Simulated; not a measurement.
# Rb2La2O2, PBE with spin-orbit coupling: a self-consistent calculation at fixed positions

Program: an electronic-structure code (development build), plane waves with its own PAW datasets. The cell is a known structure type with other elements put in, at an estimated volume. It was generated, and needn't be a real material.

## Input

Lengths are in Å, energies in eV and positions fractional. Keys for the starting density, mixing and convergence are left out.

```yaml
crystal:
  lattice:
    - [4.380164, 0.0, 0.0]
    - [0.0, 4.380164, 0.0]
    - [0.0, 0.0, 8.189335]
  atoms:
    - { symbol: Rb, position: [0.0, 0.5, 0.635] }
    - { symbol: Rb, position: [0.5, 0.0, 0.365] }
    - { symbol: La, position: [0.0, 0.5, 0.17] }
    - { symbol: La, position: [0.5, 0.0, 0.83] }
    - { symbol: O, position: [0.0, 0.0, 0.0] }
    - { symbol: O, position: [0.5, 0.5, 0.0] }
kpoints:
  mp_grid: { grid: [4, 4, 3], shift: [0.5, 0.5, 0.0] }
magnetization:
  noncollinear: true
  spin_orbit: true
scf:
  occupations: { method: methfessel_paxton, width: 0.0324 }
hamiltonian:
  pseudopotentials: { kind: paw_fr }
  xc: pbe
basis:
  ecutwfc: 420
```

## Result

- Free energy: -20182.8881 eV per cell, -3363.8147 eV per atom (its zero depends on the PAW datasets)
- Energy extrapolated to zero smearing: -20182.8882 eV per cell
- Valence electrons: 52
- k-points at the start of the run: 6
- Spin: spinor wavefunctions, with every site's spin moment under 0.01 μB

Electrons near each atom are the smooth valence density's integral over a sphere (radii in Å: Rb 1.40, La 1.40, O 0.95). The spheres may overlap, only waves up to 11 Å⁻¹ are summed, and the values aren't ionic charges.

| Atom | Electrons |
|---|---|
| Rb 1 | 7.55 |
| Rb 2 | 7.55 |
| La 3 | 8.19 |
| La 4 | 8.19 |
| O 5 | 5.55 |
| O 6 | 5.55 |

Long-wave Fourier components of the smooth valence density, as its integral over the cell times exp(-iG·r), in electrons:

| h k l | d, Å | Re | Im |
|---|---|---|---|
| 0 0 1 | 8.189 | 10.2 | 0.00 |
| 0 0 2 | 4.095 | 2.78 | 0.00 |
| 0 1 1 | 3.862 | 0.00 | 1.93 |
| 0 1 -1 | 3.862 | 0.00 | -1.93 |
| 1 0 1 | 3.862 | 0.00 | -1.93 |
| 1 0 -1 | 3.862 | 0.00 | 1.93 |
| 1 1 0 | 3.097 | -7.51 | 0.00 |
| 1 -1 0 | 3.097 | -7.51 | 0.00 |
| 0 1 2 | 2.991 | 0.00 | 15.0 |
| 0 1 -2 | 2.991 | 0.00 | -15.0 |
| 1 0 2 | 2.991 | 0.00 | -15.0 |
| 1 0 -2 | 2.991 | 0.00 | 15.0 |
| 1 1 1 | 2.897 | 10.3 | 0.00 |
| 1 1 -1 | 2.897 | 10.3 | 0.00 |

This state isn't known to be the ground state.
